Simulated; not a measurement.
# Se6PdTa2, r2SCAN50: a self-consistent calculation at fixed positions

Program: an electronic-structure code (development build), plane waves with its own PAW datasets. The cell is a known structure type with other elements put in, then strained and with its atoms displaced. It was generated, and needn't be a real material.

## Input

Lengths are in Å, energies in eV and positions fractional. Keys for the starting density, mixing and convergence are left out.

```yaml
crystal:
  lattice:
    - [-0.021781, 3.371236, -0.065152]
    - [6.317547, -1.72485, 0.123423]
    - [-1.832276, 1.875019, -9.312631]
  atoms:
    - { symbol: Se, position: [0.013219, 0.7389, 0.752828] }
    - { symbol: Se, position: [0.948335, 0.194075, 0.248984] }
    - { symbol: Pd, position: [0.994875, 0.969198, 0.013657] }
    - { symbol: Se, position: [0.840018, 0.729267, 0.132714] }
    - { symbol: Se, position: [0.18984, 0.329217, 0.885897] }
    - { symbol: Ta, position: [0.335864, 0.923228, 0.283212] }
    - { symbol: Ta, position: [0.701601, 0.093932, 0.708325] }
    - { symbol: Se, position: [0.334073, 0.244786, 0.546318] }
    - { symbol: Se, position: [0.606118, 0.795063, 0.470542] }
kpoints:
  mp_grid: { grid: [4, 2, 1], shift: [0, 0, 0] }
magnetization:
  spin_polarized: false
scf:
  occupations: { method: fermi_dirac }
hamiltonian:
  pseudopotentials: { kind: paw }
  xc: r2scan50
basis:
  ecutwfc: 500
```

## Result

The hybrid ran on the mesh above. Its free energy and density were then corrected to a 6×3×2 mesh, by adding the change that an r2SCAN run showed between the two meshes.

- Free energy: -59720.0012 eV per cell, -6635.5557 eV per atom (its zero depends on the PAW datasets)
- Valence electrons: 140
- k-points at the start of the run: 6
- Spin: not polarised

Electrons near each atom are the smooth valence density's integral over a sphere (radii in Å: Se 1.40, Pd 1.40, Ta 1.40). The spheres may overlap, only waves up to 11 Å⁻¹ are summed, and the values aren't ionic charges.

| Atom | Electrons |
|---|---|
| Se 1 | 14.94 |
| Se 2 | 15.40 |
| Pd 3 | 17.76 |
| Se 4 | 15.95 |
| Se 5 | 15.10 |
| Ta 6 | 11.45 |
| Ta 7 | 10.95 |
| Se 8 | 15.18 |
| Se 9 | 15.19 |

Long-wave Fourier components of the smooth valence density, as the integral over the cell of the density times exp(-iG·r), in electrons:

| h k l | d, Å | Re | Im |
|---|---|---|---|
| 0 0 1 | 9.248 | 3.95 | -1.28 |
| 0 1 0 | 6.171 | 33.8 | 4.08 |
| 0 1 -1 | 5.706 | -7.61 | 15.5 |
| 0 1 1 | 4.704 | 7.99 | -7.35 |
| 0 0 2 | 4.624 | -4.51 | -5.63 |
| 0 1 -2 | 4.132 | -8.20 | 6.68 |
| 0 1 2 | 3.381 | 8.12 | -5.32 |
| 1 -1 1 | 3.256 | 19.9 | -7.51 |
| 1 0 0 | 3.207 | 24.3 | -0.01 |
| 1 0 1 | 3.188 | 45.8 | 0.17 |
| 1 -1 0 | 3.156 | 29.2 | 4.77 |
| 0 2 -1 | 3.127 | 18.1 | 7.38 |
| 0 2 0 | 3.086 | -39.2 | 6.94 |
| 0 0 3 | 3.083 | -12.3 | 2.97 |

This state isn't known to be the ground state.
